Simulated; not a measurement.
# H2Mn2Se4, r2SCAN with spin-orbit coupling: a self-consistent calculation at fixed positions

Program: an electronic-structure code (development build), plane waves with its own PAW datasets. The cell is a known structure type with other elements put in, at an estimated volume. It was generated, and needn't be a real material.

## Input

Lengths are in Å, energies in eV and positions fractional. Keys for the starting density, mixing and convergence are left out.

```yaml
crystal:
  lattice:
    - [3.353318, 1.74882, 0.0]
    - [-3.353318, 5.246458, 0.0]
    - [1.803042, 0.0, -6.921965]
  atoms:
    - { symbol: H, position: [0.25, 0.25, 0.5] }
    - { symbol: H, position: [0.75, 0.75, 0.5] }
    - { symbol: Mn, position: [0.0, 0.0, 0.0], spin: 4.5, spin_axis: [0.25207, 0.0, -0.96771] }
    - { symbol: Mn, position: [0.5, 0.5, 0.0], spin: -4.5, spin_axis: [0.25207, 0.0, -0.96771] }
    - { symbol: Se, position: [0.124, 0.292, 0.857] }
    - { symbol: Se, position: [0.624, 0.792, 0.857] }
    - { symbol: Se, position: [0.376, 0.208, 0.143] }
    - { symbol: Se, position: [0.876, 0.708, 0.143] }
kpoints:
  mp_grid: { grid: [5, 3, 3], shift: [0.0, 0.0, 0.5] }
magnetization:
  noncollinear: true
  spin_orbit: true
scf:
  occupations: { method: cold, width: 0.0307 }
hamiltonian:
  pseudopotentials: { kind: paw_fr }
  xc: r2scan
basis:
  ecutwfc: 500
```

## Result

- Free energy: -29731.9603 eV per cell, -3716.4950 eV per atom (its zero depends on the PAW datasets)
- Energy extrapolated to zero smearing: -29731.9604 eV per cell
- Valence electrons: 96
- k-points at the start of the run: 23
- Spin: spinor wavefunctions
- Total spin moment of the cell: about (0.0, 0.0, 0.0) μB

Electrons near each atom are the smooth valence density's integral over a sphere (radii in Å: H 0.66, Mn 1.40, Se 1.40). The spheres may overlap, only waves up to 11 Å⁻¹ are summed, and the values aren't ionic charges. The spin moments are the program's own, under a smooth weight round each atom that overlaps its neighbours', so an atom can show some of a neighbour's spin and they needn't add up to the total.

| Atom | Electrons | Spin moment (x, y, z), μB |
|---|---|---|
| H 1 | 0.44 | 0.00, 0.00, 0.00 |
| H 2 | 0.44 | 0.00, 0.00, 0.00 |
| Mn 3 | 15.46 | 0.71, 0.00, -2.72 |
| Mn 4 | 15.46 | -0.71, 0.00, 2.72 |
| Se 5 | 15.44 | 0.00, 0.00, 0.01 |
| Se 6 | 15.44 | 0.00, 0.00, -0.01 |
| Se 7 | 15.44 | 0.00, 0.00, -0.01 |
| Se 8 | 15.44 | 0.00, 0.00, 0.01 |

Long-wave Fourier components of the smooth valence density, as its integral over the cell times exp(-iG·r), in electrons:

| h k l | d, Å | Re | Im |
|---|---|---|---|
| 0 0 1 | 6.922 | 62.2 | 0.00 |
| 0 0 2 | 3.461 | 13.4 | 0.00 |
| 1 -1 1 | 3.272 | 3.54 | 0.00 |
| 1 -1 0 | 3.245 | 45.6 | 0.00 |
| 1 1 0 | 3.079 | -18.3 | 0.00 |
| 0 2 0 | 3.079 | -18.3 | 0.00 |
| 1 1 1 | 2.947 | 15.5 | 0.00 |
| 0 2 -1 | 2.947 | 15.5 | 0.00 |
| 1 -1 2 | 2.736 | -18.6 | 0.00 |
| 1 1 -1 | 2.696 | -17.3 | 0.00 |
| 0 2 1 | 2.696 | -17.2 | 0.00 |
| 1 -1 -1 | 2.689 | 58.3 | 0.00 |
| 1 1 2 | 2.450 | 42.8 | 0.00 |
| 0 2 -2 | 2.450 | 42.7 | 0.00 |

A later search on this cell and these settings reached a lower state, so the state above isn't the ground state.
